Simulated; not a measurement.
# Ni4CeCd, PBE: a self-consistent calculation at fixed positions

Program: an electronic-structure code (development build), plane waves with its own PAW datasets. The cell matches entry 7222711 of the Crystallography Open Database, at 1.024 times its volume per atom.

## Input

Lengths are in Å, energies in eV and positions fractional. Keys for the starting density, mixing and convergence are left out.

```yaml
crystal:
  lattice:
    - [0.0, 3.562969, 3.562969]
    - [3.562969, 0.0, 3.562969]
    - [3.562969, 3.562969, 0.0]
  atoms:
    - { symbol: Ni, position: [0.62567, 0.62567, 0.62567] }
    - { symbol: Ni, position: [0.12299, 0.62567, 0.62567] }
    - { symbol: Ni, position: [0.62567, 0.62567, 0.12299] }
    - { symbol: Ni, position: [0.62567, 0.12299, 0.62567] }
    - { symbol: Ce, position: [0.25, 0.25, 0.25] }
    - { symbol: Cd, position: [0.0, 0.0, 0.0] }
kpoints:
  mp_grid: { grid: [5, 5, 5], shift: [0.0, 0.0, 0.0] }
magnetization:
  spin_polarized: false
scf:
  occupations: { method: fermi_dirac }
  lower_state_search: "off"
hamiltonian:
  pseudopotentials: { kind: paw }
  xc: pbe
basis:
  ecutwfc: 420
```

## Result

- Free energy: -38191.0830 eV per cell, -6365.1805 eV per atom (its zero depends on the PAW datasets)
- Energy extrapolated to zero smearing: -38191.0003 eV per cell
- Valence electrons: 104
- k-points at the start of the run: 10
- Spin: not polarised

Electrons near each atom are the smooth valence density's integral over a sphere (radii in Å: Ni 1.38, Ce 1.40, Cd 1.40). The spheres may overlap, only waves up to 11 Å⁻¹ are summed, and the values aren't ionic charges.

| Atom | Electrons |
|---|---|
| Ni 1 | 17.76 |
| Ni 2 | 17.76 |
| Ni 3 | 17.76 |
| Ni 4 | 17.76 |
| Ce 5 | 9.44 |
| Cd 6 | 18.85 |

Long-wave Fourier components of the smooth valence density, as the integral over the cell of the density times exp(-iG·r), in electrons:

| h k l | d, Å | Re | Im |
|---|---|---|---|
| 0 1 0 | 4.114 | -5.56 | 15.0 |
| 1 0 0 | 4.114 | -5.56 | 15.0 |
| 0 0 1 | 4.114 | -5.56 | 15.0 |
| 1 1 1 | 4.114 | -5.56 | -15.0 |
| 0 1 1 | 3.563 | 8.52 | 0.00 |
| 1 0 1 | 3.563 | 8.52 | 0.00 |
| 1 1 0 | 3.563 | 8.52 | 0.00 |
| 0 1 -1 | 2.519 | 14.9 | 0.00 |
| 1 0 -1 | 2.519 | 14.9 | 0.00 |
| 1 -1 0 | 2.519 | 14.9 | 0.00 |
| 1 2 1 | 2.519 | 14.9 | 0.00 |
| 2 1 1 | 2.519 | 14.9 | 0.00 |
| 1 1 2 | 2.519 | 14.9 | 0.00 |
| 0 2 1 | 2.149 | 25.8 | 17.6 |

This state isn't known to be the ground state. Spin polarisation was switched off, and a magnetic state may lie much lower.
